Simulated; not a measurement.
# Sc8Pt4, a composed functional: a self-consistent calculation at fixed positions

Program: an electronic-structure code (development build), plane waves with its own PAW datasets. The cell is a slab in vacuum. It was generated, and needn't be a real material.

## Input

Lengths are in Å, energies in eV and positions fractional. Keys for the starting density, mixing and convergence are left out.

```yaml
crystal:
  lattice:
    - [6.616396, 0.0, 0.0]
    - [-0.030904, -8.251044, 0.0]
    - [0.0, 0.0, 15.149363]
  atoms:
    - { symbol: Sc, position: [0.978653, 0.682811, 0.225155] }
    - { symbol: Sc, position: [0.52311, 0.175643, 0.067582] }
    - { symbol: Sc, position: [0.480642, 0.829801, 0.217968] }
    - { symbol: Sc, position: [0.014729, 0.337587, 0.073528] }
    - { symbol: Sc, position: [0.867525, 0.078392, 0.21887] }
    - { symbol: Sc, position: [0.651466, 0.584654, 0.076545] }
    - { symbol: Sc, position: [0.345538, 0.429768, 0.225463] }
    - { symbol: Sc, position: [0.150309, 0.923227, 0.075763] }
    - { symbol: Pt, position: [0.248556, 0.100297, 0.222254] }
    - { symbol: Pt, position: [0.227781, 0.600234, 0.075918] }
    - { symbol: Pt, position: [0.770229, 0.415484, 0.221404] }
    - { symbol: Pt, position: [0.750461, 0.887876, 0.068035] }
kpoints:
  mp_grid: { grid: [3, 2, 1], shift: [0.0, 0.0, 0.0] }
magnetization:
  spin_polarized: false
scf:
  occupations: { method: fermi_dirac }
  lower_state_search: "off"
hamiltonian:
  pseudopotentials: { kind: paw }
  xc: { exchange: { b88: 0.52, pbe: 0.48 }, correlation: lda }
basis:
  ecutwfc: 420
```

## Result

- Free energy: -67831.0848 eV per cell, -5652.5904 eV per atom (its zero depends on the PAW datasets)
- Energy extrapolated to zero smearing: -67830.7222 eV per cell
- Valence electrons: 160
- k-points at the start of the run: 4
- Spin: not polarised

Electrons near each atom are the smooth valence density's integral over a sphere (radii in Å: Sc 1.40, Pt 1.40). The spheres may overlap, only waves up to 11 Å⁻¹ are summed, and the values aren't ionic charges.

| Atom | Electrons |
|---|---|
| Sc 1 | 9.50 |
| Sc 2 | 9.38 |
| Sc 3 | 9.45 |
| Sc 4 | 9.50 |
| Sc 5 | 9.58 |
| Sc 6 | 9.59 |
| Sc 7 | 9.48 |
| Sc 8 | 9.58 |
| Pt 9 | 17.02 |
| Pt 10 | 17.01 |
| Pt 11 | 16.99 |
| Pt 12 | 17.00 |

Long-wave Fourier components of the smooth valence density, as its integral over the cell times exp(-iG·r), in electrons:

| h k l | d, Å | Re | Im |
|---|---|---|---|
| 0 0 1 | 15.149 | 83.7 | -111 |
| 0 1 0 | 8.251 | -1.70 | 3.57 |
| 0 0 2 | 7.575 | -23.8 | -82.7 |
| 0 1 1 | 7.246 | -3.73 | 11.7 |
| 0 1 -1 | 7.246 | 2.99 | 8.07 |
| 1 0 0 | 6.616 | 5.68 | -0.11 |
| 1 0 1 | 6.063 | 1.11 | -3.36 |
| 1 0 -1 | 6.063 | 3.65 | 5.68 |
| 0 1 2 | 5.580 | 8.16 | 16.6 |
| 0 1 -2 | 5.580 | -5.72 | 14.2 |
| 1 -1 0 | 5.171 | 1.55 | -1.66 |
| 1 1 0 | 5.152 | -3.15 | -1.85 |
| 0 0 3 | 5.050 | -20.6 | -7.77 |
| 1 0 2 | 4.983 | -2.16 | -0.41 |

This state isn't known to be the ground state.
